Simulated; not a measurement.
# Gd2S4, PBE: a self-consistent calculation at fixed positions

Program: an electronic-structure code (development build), plane waves with its own PAW datasets. The cell is strained, with displaced atoms. It was generated, and needn't be a real material.

## Input

Lengths are in Å, energies in eV and positions fractional. Keys for the starting density, mixing and convergence are left out.

```yaml
crystal:
  lattice:
    - [-0.024376, 3.87568, 3.937542]
    - [3.900143, -0.013475, 3.926641]
    - [3.909465, 3.874101, -0.022797]
  atoms:
    - { symbol: Gd, position: [0.970628, 0.055694, 0.981395], spin: 7.0 }
    - { symbol: Gd, position: [0.234893, 0.272536, 0.224036], spin: 7.0 }
    - { symbol: S, position: [0.631546, 0.653444, 0.622141] }
    - { symbol: S, position: [0.113905, 0.64019, 0.621996] }
    - { symbol: S, position: [0.640108, 0.623998, 0.102645] }
    - { symbol: S, position: [0.639606, 0.106448, 0.63895] }
kpoints:
  mp_grid: { grid: [4, 4, 4], shift: [0.5, 0.0, 0.5] }
magnetization:
  spin_polarized: true
scf:
  occupations: { method: fermi_dirac }
hamiltonian:
  pseudopotentials: { kind: paw }
  xc: pbe
basis:
  ecutwfc: 420
```

## Result

- Free energy: -22274.0316 eV per cell, -3712.3386 eV per atom (its zero depends on the PAW datasets)
- Energy extrapolated to zero smearing: -22273.9002 eV per cell
- Valence electrons: 60
- k-points at the start of the run: 32
- Spin: collinear
- Total spin moment of the cell: about 14.8 μB

Electrons near each atom are the smooth valence density's integral over a sphere (radii in Å: Gd 1.40, S 1.32). The spheres may overlap, only waves up to 11 Å⁻¹ are summed, and the values aren't ionic charges. The spin moments are the program's own, from other spheres that don't overlap.

| Atom | Electrons | Spin moment, μB |
|---|---|---|
| Gd 1 | 15.75 | 7.05 |
| Gd 2 | 15.72 | 7.06 |
| S 3 | 5.21 | -0.03 |
| S 4 | 5.21 | -0.02 |
| S 5 | 5.22 | -0.02 |
| S 6 | 5.22 | -0.03 |

Long-wave Fourier components of the smooth valence density, as its integral over the cell times exp(-iG·r), in electrons:

| h k l | d, Å | Re | Im |
|---|---|---|---|
| 1 0 0 | 4.533 | 9.66 | -4.27 |
| 0 0 1 | 4.531 | 10.4 | -5.36 |
| 0 1 0 | 4.517 | 6.07 | -11.2 |
| 1 1 1 | 4.496 | 6.53 | 6.36 |
| 1 1 0 | 3.943 | -1.22 | -1.41 |
| 0 1 1 | 3.917 | -1.80 | -3.20 |
| 1 0 1 | 3.882 | -1.32 | 0.59 |
| 1 0 -1 | 2.791 | 19.4 | 0.29 |
| 0 1 -1 | 2.771 | 17.8 | -8.20 |
| 1 2 1 | 2.767 | 18.6 | -3.36 |
| 1 -1 0 | 2.763 | 17.6 | 7.42 |
| 2 1 1 | 2.762 | 18.9 | 3.34 |
| 1 1 2 | 2.752 | 18.7 | 3.00 |
| 1 1 -1 | 2.380 | 8.55 | -12.6 |

This state isn't known to be the ground state.
